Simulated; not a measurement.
# Tb3Mn3SiGa2, PBE +U: a self-consistent calculation at fixed positions

Program: an electronic-structure code (development build), plane waves with its own PAW datasets. The cell is strained, with displaced atoms. It was generated, and needn't be a real material.

## Input

Lengths are in Å, energies in eV and positions fractional. Keys for the starting density, mixing and convergence are left out.

```yaml
crystal:
  lattice:
    - [6.958256, 0.027095, -0.240745]
    - [-3.455663, 6.035381, 0.061595]
    - [-0.147202, -0.041499, 4.249865]
  atoms:
    - { symbol: Tb, position: [0.554584, 0.054278, 0.592419], spin: 6.0 }
    - { symbol: Tb, position: [0.462322, 0.425188, 0.494294], spin: 6.0 }
    - { symbol: Tb, position: [0.0663, 0.608784, 0.462856], spin: 6.0 }
    - { symbol: Mn, position: [0.226034, 0.994466, 0.978462], spin: 4.5 }
    - { symbol: Mn, position: [0.765918, 0.755997, 0.018313], spin: 4.5 }
    - { symbol: Mn, position: [0.013017, 0.275893, 0.993209], spin: 4.5 }
    - { symbol: Si, position: [0.980594, 0.962376, 0.50106] }
    - { symbol: Ga, position: [0.330836, 0.657397, 0.910272] }
    - { symbol: Ga, position: [0.718408, 0.354589, 0.008946] }
kpoints:
  mp_grid: { grid: [3, 3, 4], shift: [0.5, 0.0, 0.5] }
magnetization:
  spin_polarized: true
scf:
  occupations: { method: fermi_dirac, width: 0.0328 }
  lower_state_search: full
hamiltonian:
  pseudopotentials: { kind: paw }
  xc: pbe
  hubbard:
    projectors: atomic
    sites:
      - { species: Mn, l: d, u_eff: 5.22 }
      - { species: Tb, l: f, u_eff: 5.79 }
basis:
  ecutwfc: 420
```

## Result

- Free energy: -49721.8327 eV per cell, -5524.6481 eV per atom (its zero depends on the PAW datasets)
- Energy extrapolated to zero smearing: -49721.8278 eV per cell
- Valence electrons: 132
- k-points at the start of the run: 18
- Spin: collinear
- Total spin moment of the cell: about 11.8 μB

Electrons near each atom are the smooth valence density's integral over a sphere (radii in Å: Tb 1.40, Mn 1.40, Si 1.40, Ga 1.40). The spheres may overlap, only waves up to 11 Å⁻¹ are summed, and the values aren't ionic charges. The spin moments are the program's own, from other spheres that don't overlap.

| Atom | Electrons | Spin moment, μB |
|---|---|---|
| Tb 1 | 16.94 | 6.08 |
| Tb 2 | 16.78 | 6.16 |
| Tb 3 | 16.95 | -6.01 |
| Mn 4 | 14.28 | -3.56 |
| Mn 5 | 14.09 | 4.26 |
| Mn 6 | 14.10 | 4.15 |
| Si 7 | 3.38 | -0.04 |
| Ga 8 | 12.47 | -0.03 |
| Ga 9 | 12.52 | -0.03 |

Long-wave Fourier components of the smooth valence density, as its integral over the cell times exp(-iG·r), in electrons:

| h k l | d, Å | Re | Im |
|---|---|---|---|
| 0 1 0 | 6.048 | -10.8 | -0.69 |
| 1 0 0 | 6.041 | -4.70 | -4.43 |
| 1 -1 0 | 6.006 | -12.6 | -7.77 |
| 0 0 1 | 4.242 | 13.7 | 10.0 |
| 1 0 -1 | 3.591 | 13.2 | 16.7 |
| 1 -1 -1 | 3.550 | 14.9 | 13.7 |
| 0 1 -1 | 3.504 | 7.71 | -7.50 |
| 1 1 0 | 3.497 | 2.62 | 4.31 |
| 1 -2 0 | 3.477 | -3.26 | -12.9 |
| 2 -1 0 | 3.473 | -2.28 | 11.6 |
| 0 1 1 | 3.442 | 9.40 | 8.78 |
| 1 -1 1 | 3.385 | 4.74 | -2.20 |
| 1 0 1 | 3.363 | 21.5 | -4.97 |
| 0 2 0 | 3.024 | 3.49 | -3.48 |

This state isn't known to be the ground state. An open f shell has many self-consistent states, and a run often ends in a higher one.
